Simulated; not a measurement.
# Pb2Ag2Co2O2, PBE: a self-consistent calculation at fixed positions

Program: an electronic-structure code (development build), plane waves with its own PAW datasets. The cell is a known structure type with other elements put in, then strained and with its atoms displaced. It was generated, and needn't be a real material.

## Input

Lengths are in Å, energies in eV and positions fractional. Keys for the starting density, mixing and convergence are left out.

```yaml
crystal:
  lattice:
    - [3.69564, -0.012854, -0.005299]
    - [-0.012854, 3.64496, 0.008432]
    - [-0.014736, 0.023447, 10.090591]
  atoms:
    - { symbol: Pb, position: [0.248247, 0.236905, 0.894906] }
    - { symbol: Pb, position: [0.755296, 0.749194, 0.112658] }
    - { symbol: Ag, position: [0.248764, 0.261067, 0.343792] }
    - { symbol: Ag, position: [0.749561, 0.754793, 0.657375] }
    - { symbol: Co, position: [0.271712, 0.251911, 0.597196] }
    - { symbol: Co, position: [0.762378, 0.752739, 0.409329] }
    - { symbol: O, position: [0.752798, 0.257676, 0.995925] }
    - { symbol: O, position: [0.247449, 0.736466, 0.001724] }
kpoints:
  mp_grid: { grid: [5, 5, 2], shift: [0.5, 0.0, 0.5] }
magnetization:
  spin_polarized: false
scf:
  occupations: { method: fermi_dirac }
  lower_state_search: "off"
hamiltonian:
  pseudopotentials: { kind: paw }
  xc: pbe
basis:
  ecutwfc: 420
```

## Result

- Free energy: -50373.4180 eV per cell, -6296.6773 eV per atom (its zero depends on the PAW datasets)
- Energy extrapolated to zero smearing: -50373.2148 eV per cell
- Valence electrons: 112
- k-points at the start of the run: 25
- Spin: not polarised

Electrons near each atom are the smooth valence density's integral over a sphere (radii in Å: Pb 1.40, Ag 1.40, Co 1.39, O 0.95). The spheres may overlap, only waves up to 11 Å⁻¹ are summed, and the values aren't ionic charges.

| Atom | Electrons |
|---|---|
| Pb 1 | 12.36 |
| Pb 2 | 12.25 |
| Ag 3 | 18.10 |
| Ag 4 | 18.12 |
| Co 5 | 16.24 |
| Co 6 | 16.25 |
| O 7 | 5.83 |
| O 8 | 5.83 |

Long-wave Fourier components of the smooth valence density, as its integral over the cell times exp(-iG·r), in electrons:

| h k l | d, Å | Re | Im |
|---|---|---|---|
| 0 0 1 | 10.091 | -15.7 | 0.25 |
| 0 0 2 | 5.045 | 13.9 | -0.41 |
| 1 0 0 | 3.696 | -0.18 | 0.08 |
| 0 1 0 | 3.645 | -0.46 | 0.04 |
| 1 0 -1 | 3.473 | -1.47 | 1.32 |
| 1 0 1 | 3.467 | 3.53 | -2.42 |
| 0 1 1 | 3.433 | 3.07 | 0.90 |
| 0 1 -1 | 3.423 | -2.83 | -1.86 |
| 0 0 3 | 3.364 | 33.8 | 0.15 |
| 1 0 -2 | 2.985 | -14.5 | -2.33 |
| 1 0 2 | 2.977 | 14.5 | 2.58 |
| 0 1 2 | 2.961 | 14.5 | -0.10 |
| 0 1 -2 | 2.948 | -14.9 | 0.29 |
| 1 -1 0 | 2.604 | 50.0 | -1.44 |

This state isn't known to be the ground state.
